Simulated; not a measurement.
# S8Ba4Cd4, a composed functional: a self-consistent calculation at fixed positions

Program: an electronic-structure code (development build), plane waves with its own PAW datasets. The cell is strained, with displaced atoms. It was generated, and needn't be a real material.

## Input

Lengths are in Å, energies in eV and positions fractional. Keys for the starting density, mixing and convergence are left out.

```yaml
crystal:
  lattice:
    - [7.285509, -0.048457, -0.004017]
    - [-0.027744, 4.153628, -0.0331]
    - [-0.007682, -0.110563, 13.85608]
  atoms:
    - { symbol: S, position: [0.405283, 0.254668, 0.258186] }
    - { symbol: S, position: [0.100305, 0.76309, 0.760425] }
    - { symbol: S, position: [0.906692, 0.298079, 0.246064] }
    - { symbol: S, position: [0.57005, 0.803691, 0.744263] }
    - { symbol: Ba, position: [0.124508, 0.748886, 0.365067] }
    - { symbol: Ba, position: [0.369462, 0.231996, 0.853322] }
    - { symbol: Ba, position: [0.647828, 0.750278, 0.142278] }
    - { symbol: Ba, position: [0.802093, 0.233093, 0.634688] }
    - { symbol: S, position: [0.226521, 0.752855, 0.00891] }
    - { symbol: S, position: [0.278202, 0.220979, 0.516262] }
    - { symbol: S, position: [0.727698, 0.71341, 0.482156] }
    - { symbol: S, position: [0.781241, 0.189566, 0.973825] }
    - { symbol: Cd, position: [0.140578, 0.243533, 0.095756] }
    - { symbol: Cd, position: [0.395288, 0.756261, 0.61553] }
    - { symbol: Cd, position: [0.62753, 0.286669, 0.38583] }
    - { symbol: Cd, position: [0.880758, 0.788172, 0.893057] }
kpoints:
  mp_grid: { grid: [3, 4, 2], shift: [0.0, 0.5, 0.5] }
magnetization:
  spin_polarized: false
scf:
  occupations: { method: fermi_dirac }
  lower_state_search: "off"
hamiltonian:
  pseudopotentials: { kind: paw }
  xc: { exchange: r2scan, correlation: pbesol }
basis:
  ecutwfc: 500
```

## Result

- Free energy: -64299.1366 eV per cell, -4018.6960 eV per atom (its zero depends on the PAW datasets)
- Energy extrapolated to zero smearing: -64299.1366 eV per cell
- Valence electrons: 168
- k-points at the start of the run: 12
- Spin: not polarised

Electrons near each atom are the smooth valence density's integral over a sphere (radii in Å: S 1.32, Ba 1.40, Cd 1.40). The spheres may overlap, only waves up to 11 Å⁻¹ are summed, and the values aren't ionic charges.

| Atom | Electrons |
|---|---|
| S 1 | 5.43 |
| S 2 | 5.40 |
| S 3 | 5.41 |
| S 4 | 5.67 |
| Ba 5 | 7.37 |
| Ba 6 | 7.42 |
| Ba 7 | 7.35 |
| Ba 8 | 7.38 |
| S 9 | 5.42 |
| S 10 | 5.35 |
| S 11 | 5.49 |
| S 12 | 5.58 |
| Cd 13 | 18.65 |
| Cd 14 | 18.86 |
| Cd 15 | 18.80 |
| Cd 16 | 18.95 |

Long-wave Fourier components of the smooth valence density, as the integral over the cell of the density times exp(-iG·r), in electrons:

| h k l | d, Å | Re | Im |
|---|---|---|---|
| 0 0 1 | 13.855 | 1.17 | 1.95 |
| 1 0 0 | 7.285 | -4.51 | 1.73 |
| 0 0 2 | 6.927 | 8.93 | 2.45 |
| 1 0 -1 | 6.451 | 32.0 | -1.68 |
| 1 0 1 | 6.445 | 33.8 | -6.89 |
| 1 0 -2 | 5.023 | 33.9 | -7.29 |
| 1 0 2 | 5.017 | -23.6 | 4.98 |
| 0 0 3 | 4.618 | 6.27 | -0.50 |
| 0 1 0 | 4.153 | 4.37 | 0.21 |
| 0 1 -1 | 3.996 | 44.0 | -9.49 |
| 0 1 1 | 3.961 | -29.2 | 8.39 |
| 1 0 -3 | 3.903 | -2.87 | 0.25 |
| 1 0 3 | 3.898 | -15.5 | -1.24 |
| 2 0 0 | 3.643 | -11.1 | -0.82 |

This state isn't known to be the ground state.
